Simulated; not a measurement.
# Au4Se8Na4, PBE: a self-consistent calculation at fixed positions

Program: an electronic-structure code (development build), plane waves with its own PAW datasets. The cell matches entry 1510244 of the Crystallography Open Database, at 1.031 times its volume per atom.

## Input

Lengths are in Å, energies in eV and positions fractional. Keys for the starting density, mixing and convergence are left out.

```yaml
crystal:
  lattice:
    - [7.063223, 0.0, 0.0]
    - [0.0, 8.46051, 0.0]
    - [-1.784608, 0.0, 6.554875]
  atoms:
    - { symbol: Au, position: [0.2176, 0.6311, 0.0087] }
    - { symbol: Au, position: [0.7824, 0.1311, 0.4913] }
    - { symbol: Au, position: [0.7824, 0.3689, 0.9913] }
    - { symbol: Au, position: [0.2176, 0.8689, 0.5087] }
    - { symbol: Se, position: [0.4157, 0.8314, 0.2506] }
    - { symbol: Se, position: [0.5843, 0.3314, 0.2494] }
    - { symbol: Se, position: [0.5843, 0.1686, 0.7494] }
    - { symbol: Se, position: [0.4157, 0.6686, 0.7506] }
    - { symbol: Na, position: [0.275, 0.366, 0.488] }
    - { symbol: Na, position: [0.725, 0.866, 0.012] }
    - { symbol: Na, position: [0.725, 0.634, 0.512] }
    - { symbol: Na, position: [0.275, 0.134, 0.988] }
    - { symbol: Se, position: [0.9795, 0.5764, 0.2122] }
    - { symbol: Se, position: [0.0205, 0.0764, 0.2878] }
    - { symbol: Se, position: [0.0205, 0.4236, 0.7878] }
    - { symbol: Se, position: [0.9795, 0.9236, 0.7122] }
kpoints:
  mp_grid: { grid: [3, 2, 3], shift: [0.0, 0.5, 0.5] }
magnetization:
  spin_polarized: false
scf:
  occupations: { method: fermi_dirac }
  lower_state_search: "off"
hamiltonian:
  pseudopotentials: { kind: paw }
  xc: pbe
basis:
  ecutwfc: 420
```

## Result

- Free energy: -102303.8371 eV per cell, -6393.9898 eV per atom (its zero depends on the PAW datasets)
- Energy extrapolated to zero smearing: -102303.8331 eV per cell
- Valence electrons: 240
- k-points at the start of the run: 5
- Spin: not polarised

Electrons near each atom are the smooth valence density's integral over a sphere (radii in Å: Au 1.40, Se 1.40, Na 1.40). The spheres may overlap, only waves up to 11 Å⁻¹ are summed, and the values aren't ionic charges.

| Atom | Electrons |
|---|---|
| Au 1 | 17.94 |
| Au 2 | 17.94 |
| Au 3 | 17.94 |
| Au 4 | 17.94 |
| Se 5 | 15.03 |
| Se 6 | 15.03 |
| Se 7 | 15.03 |
| Se 8 | 15.03 |
| Na 9 | 8.24 |
| Na 10 | 8.24 |
| Na 11 | 8.24 |
| Na 12 | 8.24 |
| Se 13 | 15.04 |
| Se 14 | 15.04 |
| Se 15 | 15.04 |
| Se 16 | 15.04 |

Long-wave Fourier components of the smooth valence density, as the integral over the cell of the density times exp(-iG·r), in electrons:

| h k l | d, Å | Re | Im |
|---|---|---|---|
| 1 0 0 | 6.815 | 16.2 | 0.00 |
| 1 1 0 | 5.307 | 44.1 | 0.00 |
| 1 -1 0 | 5.307 | -44.1 | 0.00 |
| 0 1 1 | 5.182 | -33.9 | 0.00 |
| 0 1 -1 | 5.182 | -33.9 | 0.00 |
| 1 1 -1 | 4.612 | -7.04 | 0.00 |
| 1 -1 -1 | 4.612 | -7.04 | 0.00 |
| 0 2 0 | 4.230 | -5.12 | 0.00 |
| 1 1 1 | 3.765 | -34.8 | 0.00 |
| 1 -1 1 | 3.765 | -34.8 | 0.00 |
| 1 2 0 | 3.594 | 48.7 | 0.00 |
| 1 -2 0 | 3.594 | 48.7 | 0.00 |
| 0 2 1 | 3.554 | 2.03 | 0.00 |
| 0 2 -1 | 3.554 | -2.03 | 0.00 |

This state isn't known to be the ground state.
